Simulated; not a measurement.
# Pr2Au2Zr2, PBE: a self-consistent calculation at fixed positions

Program: an electronic-structure code (development build), plane waves with its own PAW datasets. The cell is disordered. It was generated, and needn't be a real material.

## Input

Lengths are in Å, energies in eV and positions fractional. Keys for the starting density, mixing and convergence are left out.

```yaml
crystal:
  lattice:
    - [5.290959, 0.039765, -0.216517]
    - [-0.617786, 4.631543, 0.459655]
    - [-0.319925, 0.074081, 5.830536]
  atoms:
    - { symbol: Pr, position: [0.074302, 0.415535, 0.501524] }
    - { symbol: Pr, position: [0.583386, 0.272755, 0.7979] }
    - { symbol: Au, position: [0.567657, 0.360607, 0.270238] }
    - { symbol: Au, position: [0.048756, 0.220222, 0.060879] }
    - { symbol: Zr, position: [0.696012, 0.855089, 0.464188] }
    - { symbol: Zr, position: [0.283425, 0.757403, 0.06117] }
kpoints:
  mp_grid: { grid: [4, 4, 3], shift: [0.0, 0.5, 0.0] }
magnetization:
  spin_polarized: false
scf:
  occupations: { method: fermi_dirac }
  lower_state_search: "off"
hamiltonian:
  pseudopotentials: { kind: paw }
  xc: pbe
basis:
  ecutwfc: 420
```

## Result

- Free energy: -48533.3774 eV per cell, -8088.8962 eV per atom (its zero depends on the PAW datasets)
- Energy extrapolated to zero smearing: -48532.9710 eV per cell
- Valence electrons: 88
- k-points at the start of the run: 24
- Spin: not polarised

Electrons near each atom are the smooth valence density's integral over a sphere (radii in Å: Pr 1.40, Au 1.40, Zr 1.40). The spheres may overlap, only waves up to 11 Å⁻¹ are summed, and the values aren't ionic charges.

| Atom | Electrons |
|---|---|
| Pr 1 | 10.68 |
| Pr 2 | 10.69 |
| Au 3 | 18.22 |
| Au 4 | 18.09 |
| Zr 5 | 10.20 |
| Zr 6 | 10.18 |

Long-wave Fourier components of the smooth valence density, as its integral over the cell times exp(-iG·r), in electrons:

| h k l | d, Å | Re | Im |
|---|---|---|---|
| 0 0 1 | 5.780 | 5.67 | -18.6 |
| 1 0 0 | 5.234 | -4.06 | 1.98 |
| 0 1 0 | 4.630 | -10.1 | -24.5 |
| 1 0 -1 | 4.048 | 7.08 | -17.0 |
| 0 1 1 | 3.818 | 1.05 | -2.90 |
| 1 0 1 | 3.731 | 5.81 | -10.9 |
| 1 -1 0 | 3.691 | 0.24 | 5.56 |
| 0 1 -1 | 3.439 | 9.58 | -13.5 |
| 1 -1 -1 | 3.334 | -0.86 | 6.69 |
| 1 1 0 | 3.281 | 7.55 | -2.15 |
| 1 -1 1 | 2.927 | -2.15 | -4.60 |
| 0 0 2 | 2.890 | 7.29 | -3.47 |
| 1 1 1 | 2.884 | 10.4 | -19.7 |
| 1 1 -1 | 2.824 | 16.6 | -4.97 |

This state isn't known to be the ground state.
